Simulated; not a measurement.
# S4GeP, a composed functional: a self-consistent calculation at fixed positions

Program: an electronic-structure code (development build), plane waves with its own PAW datasets. The cell is a known structure type with other elements put in, at an estimated volume, with no exact symmetry. It was generated, and needn't be a real material.

## Input

Lengths are in Å, energies in eV and positions fractional. Keys for the starting density, mixing and convergence are left out.

```yaml
crystal:
  lattice:
    - [0.10054056, 5.63416579, -0.0122007]
    - [5.40665, 0.10054056, 0.00062678]
    - [2.75309046, 2.87718071, -4.57730237]
  atoms:
    - { symbol: S, position: [0.365032, 0.431633, 0.740185] }
    - { symbol: S, position: [0.570485, 0.106601, 0.261412] }
    - { symbol: S, position: [0.894416, 0.824266, 0.739365] }
    - { symbol: S, position: [0.179555, 0.642191, 0.248449] }
    - { symbol: Ge, position: [0.985325, 0.996518, 0.00598] }
    - { symbol: P, position: [0.252385, 0.754023, 0.490324] }
kpoints:
  mp_grid: { grid: [4, 4, 4], shift: [0.0, 0.0, 0.5] }
magnetization:
  spin_polarized: false
scf:
  occupations: { method: gaussian, width: 0.1994 }
  lower_state_search: "off"
hamiltonian:
  pseudopotentials: { kind: paw }
  xc:
    exchange: { pbe: { weight: 1.0, kappa: 0.835, mu: 0.1244 } }
    correlation: pbe
basis:
  ecutwfc: 420
```

## Result

- Free energy: -8516.7729 eV per cell, -1419.4621 eV per atom (its zero depends on the PAW datasets)
- Energy extrapolated to zero smearing: -8516.7396 eV per cell
- Valence electrons: 43
- k-points at the start of the run: 32
- Spin: not polarised

Electrons near each atom are the smooth valence density's integral over a sphere (radii in Å: S 1.32, Ge 1.40, P 1.39). The spheres may overlap, only waves up to 11 Å⁻¹ are summed, and the values aren't ionic charges.

| Atom | Electrons |
|---|---|
| S 1 | 5.38 |
| S 2 | 5.42 |
| S 3 | 5.43 |
| S 4 | 5.41 |
| Ge 5 | 12.85 |
| P 6 | 5.73 |

Long-wave Fourier components of the smooth valence density, as its integral over the cell times exp(-iG·r), in electrons:

| h k l | d, Å | Re | Im |
|---|---|---|---|
| 1 0 1 | 4.804 | 10.2 | 6.22 |
| 1 0 0 | 4.786 | 10.0 | -4.71 |
| 0 1 0 | 4.653 | 10.3 | 6.00 |
| 0 1 1 | 4.651 | 10.1 | -5.76 |
| 0 0 1 | 4.572 | 7.56 | -0.57 |
| 1 1 1 | 3.972 | 7.87 | 0.47 |
| 1 -1 0 | 3.830 | 7.76 | 0.68 |
| 1 1 2 | 3.002 | 11.4 | -9.33 |
| 1 1 0 | 2.994 | 11.4 | 10.7 |
| 1 -1 1 | 2.940 | 11.0 | 9.85 |
| 1 -1 -1 | 2.931 | 10.7 | -8.36 |
| 2 0 1 | 2.816 | 2.39 | 1.49 |
| 0 2 1 | 2.702 | 2.94 | 0.07 |
| 1 0 2 | 2.685 | 9.60 | 0.06 |

This state isn't known to be the ground state.
